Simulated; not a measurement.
# Si2ErMo2, r2SCAN +U: a self-consistent calculation at fixed positions

Program: an electronic-structure code (development build), plane waves with its own PAW datasets. The cell is a known structure type with other elements put in, then strained and with its atoms displaced. It was generated, and needn't be a real material.

## Input

Lengths are in Å, energies in eV and positions fractional. Keys for the starting density, mixing and convergence are left out.

```yaml
crystal:
  lattice:
    - [0.052272, 3.972945, -0.019146]
    - [3.947929, 0.052272, 0.000678]
    - [1.999177, 2.038687, -5.329241]
  atoms:
    - { symbol: Si, position: [0.372999, 0.44891, 0.178963] }
    - { symbol: Si, position: [0.695755, 0.617121, 0.746429] }
    - { symbol: Er, position: [0.992768, 0.035168, 0.94872] }
    - { symbol: Mo, position: [0.745165, 0.23106, 0.5248] }
    - { symbol: Mo, position: [0.311837, 0.742667, 0.521551] }
  symmetry: { detect: false, time_reversal: true }
kpoints:
  mp_grid: { grid: [5, 5, 4], shift: [0.0, 0.0, 0.5] }
magnetization:
  spin_polarized: true
scf:
  occupations: { method: fermi_dirac }
  lower_state_search: "off"
hamiltonian:
  pseudopotentials: { kind: paw }
  xc: r2scan
  hubbard:
    projectors: all-electron-ortho-atomic
    sites: [{ species: Er, l: f, u_eff: 5.9 }]
basis:
  ecutwfc: 500
```

## Result

- Free energy: -23313.2379 eV per cell, -4662.6476 eV per atom (its zero depends on the PAW datasets)
- Energy extrapolated to zero smearing: -23313.1909 eV per cell
- Valence electrons: 58
- k-points at the start of the run: 50
- Spin: collinear
- Total spin moment of the cell: about 3.1 μB

Electrons near each atom are the smooth valence density's integral over a sphere (radii in Å: Si 1.40, Er 1.40, Mo 1.40). The spheres may overlap, only waves up to 11 Å⁻¹ are summed, and the values aren't ionic charges. The spin moments are the program's own, from other spheres that don't overlap.

| Atom | Electrons | Spin moment, μB |
|---|---|---|
| Si 1 | 3.58 | -0.01 |
| Si 2 | 4.58 | -0.01 |
| Er 3 | 19.98 | 3.04 |
| Mo 4 | 13.08 | -0.01 |
| Mo 5 | 13.05 | 0.00 |

Eigenvalues of the Hubbard occupation matrices (spin up; spin down):

- Er 3 4f: 1.00 1.00 1.00 1.00 1.00 1.00 1.00; 0.00 0.01 0.01 1.00 1.00 1.00 1.00

Long-wave Fourier components of the smooth valence density, as its integral over the cell times exp(-iG·r), in electrons:

| h k l | d, Å | Re | Im |
|---|---|---|---|
| 0 0 1 | 5.320 | -3.77 | 9.60 |
| 1 0 1 | 3.733 | 15.3 | 4.62 |
| 1 0 0 | 3.709 | 10.6 | 1.91 |
| 0 1 0 | 3.701 | 13.5 | -2.85 |
| 0 1 1 | 3.700 | 13.3 | 1.57 |
| 1 1 1 | 2.837 | 1.75 | 5.07 |
| 1 -1 0 | 2.763 | 1.13 | 7.16 |
| 0 0 2 | 2.660 | 22.1 | 3.31 |
| 1 0 2 | 2.658 | 8.05 | 9.60 |
| 0 1 -1 | 2.639 | 11.0 | -7.09 |
| 0 1 2 | 2.637 | 13.0 | 5.54 |
| 1 0 -1 | 2.633 | 16.5 | -4.12 |
| 1 1 2 | 2.510 | 22.8 | 1.10 |
| 1 1 0 | 2.497 | 24.2 | -3.34 |

This state isn't known to be the ground state. An open f shell has many self-consistent states, and a run often ends in a higher one.
